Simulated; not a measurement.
# Al2HgSe4, PBE: a self-consistent calculation at fixed positions

Program: an electronic-structure code (development build), plane waves with its own PAW datasets. The cell matches entry 1537368 of the Crystallography Open Database, at 0.988 times its volume per atom.

## Input

Lengths are in Å, energies in eV and positions fractional. Keys for the starting density, mixing and convergence are left out.

```yaml
crystal:
  lattice:
    - [0.0, 5.684835, 0.0]
    - [5.684835, 0.0, 0.0]
    - [2.842418, 2.842418, -5.348207]
  atoms:
    - { symbol: Al, position: [0.75, 0.25, 0.5] }
    - { symbol: Hg, position: [0.0, 0.0, 0.0] }
    - { symbol: Se, position: [0.403, 0.413, 0.724] }
    - { symbol: Se, position: [0.587, 0.127, 0.276] }
    - { symbol: Se, position: [0.873, 0.863, 0.724] }
    - { symbol: Se, position: [0.137, 0.597, 0.276] }
    - { symbol: Al, position: [0.5, 0.5, 0.0] }
kpoints:
  mp_grid: { grid: [4, 4, 4], shift: [0.0, 0.0, 0.5] }
magnetization:
  spin_polarized: false
scf:
  occupations: { method: fermi_dirac, width: 0.1144 }
  lower_state_search: "off"
hamiltonian:
  pseudopotentials: { kind: paw }
  xc: pbe
basis:
  ecutwfc: 420
```

## Result

- Free energy: -36769.4416 eV per cell, -5252.7774 eV per atom (its zero depends on the PAW datasets)
- Energy extrapolated to zero smearing: -36769.4415 eV per cell
- Valence electrons: 90
- k-points at the start of the run: 12
- Spin: not polarised

Electrons near each atom are the smooth valence density's integral over a sphere (radii in Å: Al 1.40, Hg 1.40, Se 1.40). The spheres may overlap, only waves up to 11 Å⁻¹ are summed, and the values aren't ionic charges.

| Atom | Electrons |
|---|---|
| Al 1 | 2.32 |
| Hg 2 | 18.66 |
| Se 3 | 15.18 |
| Se 4 | 15.18 |
| Se 5 | 15.18 |
| Se 6 | 15.18 |
| Al 7 | 2.39 |

Long-wave Fourier components of the smooth valence density, as its integral over the cell times exp(-iG·r), in electrons:

| h k l | d, Å | Re | Im |
|---|---|---|---|
| 0 0 1 | 5.348 | 7.83 | 0.00 |
| 0 1 0 | 5.020 | 10.6 | -0.23 |
| 1 0 0 | 5.020 | 10.6 | 0.23 |
| 0 1 1 | 5.020 | 10.6 | 0.23 |
| 1 0 1 | 5.020 | 10.6 | -0.23 |
| 1 1 1 | 4.020 | 15.8 | 0.00 |
| 1 -1 0 | 4.020 | 15.8 | 0.00 |
| 1 1 0 | 3.213 | 14.3 | 44.2 |
| 1 1 2 | 3.213 | 14.3 | -44.2 |
| 1 -1 1 | 3.213 | 14.3 | 44.2 |
| 1 -1 -1 | 3.213 | 14.3 | -44.2 |
| 0 1 -1 | 3.021 | 16.8 | 1.05 |
| 1 0 -1 | 3.021 | 16.8 | -1.05 |
| 0 1 2 | 3.021 | 16.8 | -1.05 |

This state isn't known to be the ground state.
